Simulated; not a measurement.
# Cu4Si2Co2Se8, PBE +U: a self-consistent calculation at fixed positions

Program: an electronic-structure code (development build), plane waves with its own PAW datasets. The cell is a known structure type with other elements put in, then strained and with its atoms displaced. It was generated, and needn't be a real material.

## Input

Lengths are in Å, energies in eV and positions fractional. Keys for the starting density, mixing and convergence are left out.

```yaml
crystal:
  lattice:
    - [7.813208, -0.012352, -0.001139]
    - [-0.010531, 6.662052, -0.001816]
    - [-0.000931, -0.00174, 6.372223]
  atoms:
    - { symbol: Cu, position: [0.260208, 0.186471, 0.494048] }
    - { symbol: Cu, position: [0.249257, 0.822159, 0.997457] }
    - { symbol: Cu, position: [0.749306, 0.154014, 0.494536] }
    - { symbol: Cu, position: [0.769443, 0.832559, 0.996952] }
    - { symbol: Si, position: [0.991807, 0.328983, 0.99235] }
    - { symbol: Si, position: [0.489426, 0.681723, 0.499541] }
    - { symbol: Co, position: [0.993839, 0.65608, 0.501641] }
    - { symbol: Co, position: [0.50657, 0.346653, 0.989983] }
    - { symbol: Se, position: [0.212604, 0.15966, 0.123464] }
    - { symbol: Se, position: [0.269218, 0.832234, 0.616144] }
    - { symbol: Se, position: [0.777487, 0.161071, 0.125543] }
    - { symbol: Se, position: [0.720562, 0.825177, 0.633007] }
    - { symbol: Se, position: [0.99339, 0.304401, 0.652139] }
    - { symbol: Se, position: [0.512318, 0.699355, 0.163753] }
    - { symbol: Se, position: [0.004334, 0.635994, 0.098392] }
    - { symbol: Se, position: [0.509614, 0.373734, 0.605802] }
kpoints:
  mp_grid: { grid: [3, 3, 3], shift: [0.0, 0.0, 0.0] }
magnetization:
  spin_polarized: false
scf:
  occupations: { method: fermi_dirac }
  lower_state_search: "off"
hamiltonian:
  pseudopotentials: { kind: paw }
  xc: pbe
  hubbard:
    projectors: all-electron-ortho-atomic
    sites: [{ species: Co, l: d, u: 4.73, j: 0.8 }]
basis:
  ecutwfc: 420
```

## Result

- Free energy: -81772.0349 eV per cell, -5110.7522 eV per atom (its zero depends on the PAW datasets)
- Energy extrapolated to zero smearing: -81771.8226 eV per cell
- Valence electrons: 246
- k-points at the start of the run: 14
- Spin: not polarised

Electrons near each atom are the smooth valence density's integral over a sphere (radii in Å: Cu 1.40, Si 1.40, Co 1.39, Se 1.40). The spheres may overlap, only waves up to 11 Å⁻¹ are summed, and the values aren't ionic charges.

| Atom | Electrons |
|---|---|
| Cu 1 | 18.54 |
| Cu 2 | 18.59 |
| Cu 3 | 18.65 |
| Cu 4 | 18.71 |
| Si 5 | 4.15 |
| Si 6 | 4.27 |
| Co 7 | 16.22 |
| Co 8 | 16.15 |
| Se 9 | 15.23 |
| Se 10 | 15.31 |
| Se 11 | 15.29 |
| Se 12 | 15.29 |
| Se 13 | 15.28 |
| Se 14 | 15.27 |
| Se 15 | 15.32 |
| Se 16 | 15.28 |

Eigenvalues of the Hubbard occupation matrices (for one spin):

- Co 7 3d: 0.47 0.53 0.97 0.98 0.99
- Co 8 3d: 0.48 0.51 0.97 0.98 0.99

Long-wave Fourier components of the smooth valence density, as its integral over the cell times exp(-iG·r), in electrons:

| h k l | d, Å | Re | Im |
|---|---|---|---|
| 1 0 0 | 7.813 | 2.61 | 3.45 |
| 0 1 0 | 6.662 | 13.3 | 2.37 |
| 0 0 1 | 6.372 | -0.46 | 0.56 |
| 1 -1 0 | 5.077 | 2.24 | -7.34 |
| 1 1 0 | 5.061 | 1.66 | 11.0 |
| 1 0 -1 | 4.939 | -6.89 | 1.50 |
| 1 0 1 | 4.937 | -9.15 | -0.46 |
| 0 1 -1 | 4.606 | 1.56 | 30.3 |
| 0 1 1 | 4.604 | 0.68 | 24.5 |
| 1 -1 1 | 3.971 | 10.7 | -1.91 |
| 1 -1 -1 | 3.970 | 5.95 | -2.50 |
| 1 1 -1 | 3.965 | 12.7 | -0.44 |
| 1 1 1 | 3.962 | 9.54 | 1.43 |
| 2 0 0 | 3.907 | -29.3 | -0.10 |

This state isn't known to be the ground state.
